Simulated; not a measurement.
# SiCaO4Li2, a composed functional: a self-consistent calculation at fixed positions

Program: an electronic-structure code (development build), plane waves with its own PAW datasets. The cell matches entry 1529968 of the Crystallography Open Database, at 1.002 times its volume per atom.

## Input

Lengths are in Å, energies in eV and positions fractional. Keys for the starting density, mixing and convergence are left out.

```yaml
crystal:
  lattice:
    - [-2.525369, 2.525369, 3.245402]
    - [2.525369, -2.525369, 3.245402]
    - [2.525369, 2.525369, -3.245402]
  atoms:
    - { symbol: Si, position: [0.0, 0.0, 0.0] }
    - { symbol: Ca, position: [0.5, 0.5, 0.0] }
    - { symbol: O, position: [0.331, 0.331, 0.378] }
    - { symbol: O, position: [0.669, 0.047, 0.0] }
    - { symbol: O, position: [0.953, 0.953, 0.622] }
    - { symbol: O, position: [0.047, 0.669, 0.0] }
    - { symbol: Li, position: [0.75, 0.25, 0.5] }
    - { symbol: Li, position: [0.25, 0.75, 0.5] }
kpoints:
  mp_grid: { grid: [3, 3, 3], shift: [0, 0, 0] }
magnetization:
  spin_polarized: false
scf:
  occupations: { method: methfessel_paxton, width: 0.0468 }
hamiltonian:
  pseudopotentials: { kind: paw }
  xc: { exchange: pbe, correlation: pbe, exx: { coeff: 0.35 } }
basis:
  ecutwfc: 420
```

## Result

The hybrid ran on the mesh above. Its free energy and density were then corrected to a 5×5×5 mesh, by adding the change that a PBE run showed between the two meshes.

- Free energy: -5146.0056 eV per cell, -643.2507 eV per atom (its zero depends on the PAW datasets)
- Valence electrons: 44
- k-points at the start of the run: 6
- Spin: not polarised

Electrons near each atom are the smooth valence density's integral over a sphere (radii in Å: Si 1.40, Ca 1.40, O 0.95, Li 1.40). The spheres may overlap, only waves up to 11 Å⁻¹ are summed, and the values aren't ionic charges.

| Atom | Electrons |
|---|---|
| Si 1 | 7.26 |
| Ca 2 | 8.45 |
| O 3 | 5.89 |
| O 4 | 5.89 |
| O 5 | 5.89 |
| O 6 | 5.89 |
| Li 7 | 3.72 |
| Li 8 | 3.72 |

Long-wave Fourier components of the smooth valence density, as its integral over the cell times exp(-iG·r), in electrons:

| h k l | d, Å | Re | Im |
|---|---|---|---|
| 0 1 0 | 3.986 | -0.18 | 0.00 |
| 0 1 -1 | 3.986 | -0.18 | 0.00 |
| 1 0 0 | 3.986 | -0.18 | 0.00 |
| 1 0 -1 | 3.986 | -0.18 | 0.00 |
| 1 -1 0 | 3.571 | 6.51 | 0.00 |
| 0 0 1 | 3.571 | 6.51 | 0.00 |
| 1 1 -1 | 3.245 | -0.99 | 0.00 |
| 1 -1 1 | 2.525 | -2.92 | 0.00 |
| 1 -1 -1 | 2.525 | -2.92 | 0.00 |
| 0 2 -1 | 2.402 | 7.87 | -13.0 |
| 1 1 0 | 2.402 | 7.87 | 13.0 |
| 1 1 -2 | 2.402 | 7.87 | 13.0 |
| 2 0 -1 | 2.402 | 7.87 | -13.0 |
| 1 -2 0 | 2.133 | -6.07 | 6.76 |

This state isn't known to be the ground state.
